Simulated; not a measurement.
# Sr2RuO4, BLYP with spin-orbit coupling: a self-consistent calculation at fixed positions

Program: an electronic-structure code (development build), plane waves with its own PAW datasets. The cell is strained, with displaced atoms. It was generated, and needn't be a real material.

## Input

Lengths are in Å, energies in eV and positions fractional. Keys for the starting density, mixing and convergence are left out.

```yaml
crystal:
  lattice:
    - [-0.000412, 3.873058, 0.002701]
    - [3.869823, -0.000412, 0.003036]
    - [1.929724, 1.931892, -6.349408]
  atoms:
    - { symbol: Sr, position: [0.342887, 0.351927, 0.291308] }
    - { symbol: Sr, position: [0.659638, 0.676904, 0.710385] }
    - { symbol: Ru, position: [0.024492, 0.988475, 0.005946], spin: 2, spin_axis: [0.2792, 0.27951, -0.91865] }
    - { symbol: O, position: [0.537123, 0.019096, 0.985456] }
    - { symbol: O, position: [0.016079, 0.478005, 0.983352] }
    - { symbol: O, position: [0.121432, 0.203145, 0.65084] }
    - { symbol: O, position: [0.843851, 0.81907, 0.34878] }
kpoints:
  mp_grid: { grid: [5, 5, 3], shift: [0.5, 0.5, 0.5] }
magnetization:
  noncollinear: true
  spin_orbit: true
scf:
  occupations: { method: fermi_dirac }
hamiltonian:
  pseudopotentials: { kind: paw_fr }
  xc: blyp
basis:
  ecutwfc: 420
```

## Result

- Free energy: -15290.7126 eV per cell, -2184.3875 eV per atom (its zero depends on the PAW datasets)
- Energy extrapolated to zero smearing: -15290.6537 eV per cell
- Valence electrons: 60
- k-points at the start of the run: 75
- Spin: spinor wavefunctions, with every site's spin moment under 0.01 μB

Electrons near each atom are the smooth valence density's integral over a sphere (radii in Å: Sr 1.40, Ru 1.40, O 0.95). The spheres may overlap, only waves up to 11 Å⁻¹ are summed, and the values aren't ionic charges.

| Atom | Electrons |
|---|---|
| Sr 1 | 8.14 |
| Sr 2 | 8.18 |
| Ru 3 | 15.72 |
| O 4 | 5.78 |
| O 5 | 5.79 |
| O 6 | 5.62 |
| O 7 | 5.62 |

Long-wave Fourier components of the smooth valence density, as its integral over the cell times exp(-iG·r), in electrons:

| h k l | d, Å | Re | Im |
|---|---|---|---|
| 0 0 1 | 6.352 | 14.4 | 0.65 |
| 1 0 0 | 3.706 | 11.3 | -0.30 |
| 0 1 0 | 3.704 | 8.66 | -0.17 |
| 1 0 1 | 3.703 | 5.59 | -1.01 |
| 0 1 1 | 3.700 | 8.84 | -0.56 |
| 0 0 2 | 3.176 | 7.23 | 1.09 |
| 1 0 -1 | 2.860 | 8.72 | -1.51 |
| 0 1 -1 | 2.859 | 8.81 | -0.14 |
| 1 0 2 | 2.856 | 8.40 | -2.47 |
| 0 1 2 | 2.854 | 8.09 | -1.42 |
| 1 -1 0 | 2.738 | 16.5 | 1.63 |
| 1 1 1 | 2.737 | 17.0 | -1.04 |
| 1 1 0 | 2.516 | -6.69 | 0.73 |
| 1 -1 1 | 2.514 | -8.57 | -2.79 |

This state isn't known to be the ground state.
